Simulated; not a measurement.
# Sr2Cu3Cl2O4, a composed functional: a self-consistent calculation at fixed positions

Program: an electronic-structure code (development build), plane waves with its own PAW datasets. The cell is strained, with displaced atoms. It was generated, and needn't be a real material.

## Input

Lengths are in Å, energies in eV and positions fractional. Keys for the starting density, mixing and convergence are left out.

```yaml
crystal:
  lattice:
    - [0.031451, 5.295565, 0.011854]
    - [5.263949, 0.031451, 0.002844]
    - [2.644421, 2.649845, -6.050155]
  atoms:
    - { symbol: Sr, position: [0.382799, 0.371302, 0.271929] }
    - { symbol: Sr, position: [0.649789, 0.637632, 0.725987] }
    - { symbol: Cu, position: [0.512161, 0.985153, 0.986308] }
    - { symbol: Cu, position: [0.99268, 0.489548, 0.013836] }
    - { symbol: Cu, position: [0.971347, 0.010912, 0.015825] }
    - { symbol: Cl, position: [0.738175, 0.256972, 0.511474] }
    - { symbol: Cl, position: [0.244768, 0.766145, 0.483667] }
    - { symbol: O, position: [0.26524, 0.236231, 0.997259] }
    - { symbol: O, position: [0.272974, 0.734693, 0.007134] }
    - { symbol: O, position: [0.753394, 0.755514, 0.990371] }
    - { symbol: O, position: [0.758434, 0.253221, 0.993187] }
kpoints:
  mp_grid: { grid: [4, 4, 3], shift: [0.0, 0.0, 0.0] }
magnetization:
  spin_polarized: false
scf:
  occupations: { method: fermi_dirac }
  lower_state_search: "off"
hamiltonian:
  pseudopotentials: { kind: paw }
  xc: { exchange: { pbe: 0.88, slater: 0.12 }, correlation: lyp }
basis:
  ecutwfc: 420
```

## Result

- Free energy: -31309.7010 eV per cell, -2846.3365 eV per atom (its zero depends on the PAW datasets)
- Energy extrapolated to zero smearing: -31309.6337 eV per cell
- Valence electrons: 115
- k-points at the start of the run: 26
- Spin: not polarised

Electrons near each atom are the smooth valence density's integral over a sphere (radii in Å: Sr 1.40, Cu 1.40, Cl 1.28, O 0.95). The spheres may overlap, only waves up to 11 Å⁻¹ are summed, and the values aren't ionic charges.

| Atom | Electrons |
|---|---|
| Sr 1 | 8.18 |
| Sr 2 | 8.18 |
| Cu 3 | 20.15 |
| Cu 4 | 19.48 |
| Cu 5 | 19.77 |
| Cl 6 | 6.28 |
| Cl 7 | 6.28 |
| O 8 | 5.74 |
| O 9 | 5.76 |
| O 10 | 5.84 |
| O 11 | 5.86 |

Long-wave Fourier components of the smooth valence density, as the integral over the cell of the density times exp(-iG·r), in electrons:

| h k l | d, Å | Re | Im |
|---|---|---|---|
| 0 0 1 | 6.058 | 60.9 | -1.52 |
| 1 0 0 | 4.860 | 6.08 | 6.02 |
| 1 0 1 | 4.844 | 5.43 | 1.39 |
| 0 1 0 | 4.830 | 7.60 | -0.43 |
| 0 1 1 | 4.826 | 8.18 | 0.73 |
| 1 1 1 | 3.756 | -13.3 | -3.94 |
| 1 -1 0 | 3.711 | -13.4 | 5.30 |
| 1 0 -1 | 3.218 | 23.4 | 7.60 |
| 0 1 -1 | 3.206 | 22.2 | -1.94 |
| 1 0 2 | 3.204 | 22.6 | -4.14 |
| 0 1 2 | 3.202 | 21.7 | 1.55 |
| 1 1 0 | 3.197 | -8.12 | -0.53 |
| 1 1 2 | 3.186 | -8.76 | -3.86 |
| 1 -1 -1 | 3.168 | -9.00 | 8.88 |

This state isn't known to be the ground state.
